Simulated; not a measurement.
# Cl2O4H4Nd2, PBE: a self-consistent calculation at fixed positions

Program: an electronic-structure code (development build), plane waves with its own PAW datasets. The cell is a slab in vacuum. It was generated, and needn't be a real material.

## Input

Lengths are in Å, energies in eV and positions fractional. Keys for the starting density, mixing and convergence are left out.

```yaml
crystal:
  lattice:
    - [6.846062, 0.0, 0.0]
    - [-2.481831, 5.764773, 0.0]
    - [0.0, 0.0, 15.250382]
  atoms:
    - { symbol: Cl, position: [0.445858, 0.244502, 0.063512] }
    - { symbol: Cl, position: [0.562255, 0.75481, 0.190989] }
    - { symbol: O, position: [0.16528, 0.56756, 0.061154] }
    - { symbol: O, position: [0.837503, 0.435222, 0.193384] }
    - { symbol: H, position: [0.297962, 0.692565, 0.063085] }
    - { symbol: H, position: [0.707195, 0.301019, 0.19357] }
    - { symbol: Nd, position: [0.135613, 0.310263, 0.192833] }
    - { symbol: Nd, position: [0.861826, 0.690149, 0.06219] }
    - { symbol: O, position: [0.915128, 0.108647, 0.062638] }
    - { symbol: O, position: [0.087341, 0.893795, 0.191889] }
    - { symbol: H, position: [0.772629, 0.128377, 0.065965] }
    - { symbol: H, position: [0.229137, 0.869091, 0.192746] }
kpoints:
  mp_grid: { grid: [3, 3, 1], shift: [0.0, 0.5, 0.0] }
magnetization:
  spin_polarized: false
scf:
  occupations: { method: fermi_dirac }
  lower_state_search: "off"
hamiltonian:
  pseudopotentials: { kind: paw }
  xc: pbe
basis:
  ecutwfc: 420
```

## Result

- Free energy: -19160.4626 eV per cell, -1596.7052 eV per atom (its zero depends on the PAW datasets)
- Energy extrapolated to zero smearing: -19159.7850 eV per cell
- Valence electrons: 70
- k-points at the start of the run: 5
- Spin: not polarised

Electrons near each atom are the smooth valence density's integral over a sphere (radii in Å: Cl 1.28, O 0.95, H 0.66, Nd 1.40). The spheres may overlap, only waves up to 11 Å⁻¹ are summed, and the values aren't ionic charges.

| Atom | Electrons |
|---|---|
| Cl 1 | 6.18 |
| Cl 2 | 6.18 |
| O 3 | 5.81 |
| O 4 | 5.79 |
| H 5 | 1.14 |
| H 6 | 1.09 |
| Nd 7 | 11.34 |
| Nd 8 | 11.33 |
| O 9 | 5.72 |
| O 10 | 5.71 |
| H 11 | 0.90 |
| H 12 | 0.88 |

Long-wave Fourier components of the smooth valence density, as the integral over the cell of the density times exp(-iG·r), in electrons:

| h k l | d, Å | Re | Im |
|---|---|---|---|
| 0 0 1 | 15.250 | 43.7 | -45.0 |
| 0 0 2 | 7.625 | -1.33 | -43.7 |
| 1 0 0 | 6.288 | 18.7 | 0.28 |
| 1 0 1 | 5.813 | 9.85 | -9.96 |
| 1 0 -1 | 5.813 | 13.5 | 14.5 |
| 0 1 0 | 5.765 | -8.53 | 0.03 |
| 1 -1 0 | 5.458 | 5.97 | 0.04 |
| 0 1 1 | 5.392 | -6.68 | 6.93 |
| 0 1 -1 | 5.392 | -3.91 | -3.99 |
| 1 -1 1 | 5.139 | 6.15 | -6.34 |
| 1 -1 -1 | 5.139 | 1.20 | 1.33 |
| 0 0 3 | 5.083 | -14.4 | -13.1 |
| 1 0 2 | 4.851 | -0.22 | -6.98 |
| 1 0 -2 | 4.851 | -0.93 | 16.9 |

This state isn't known to be the ground state. Spin polarisation was switched off, and a magnetic state may lie much lower.
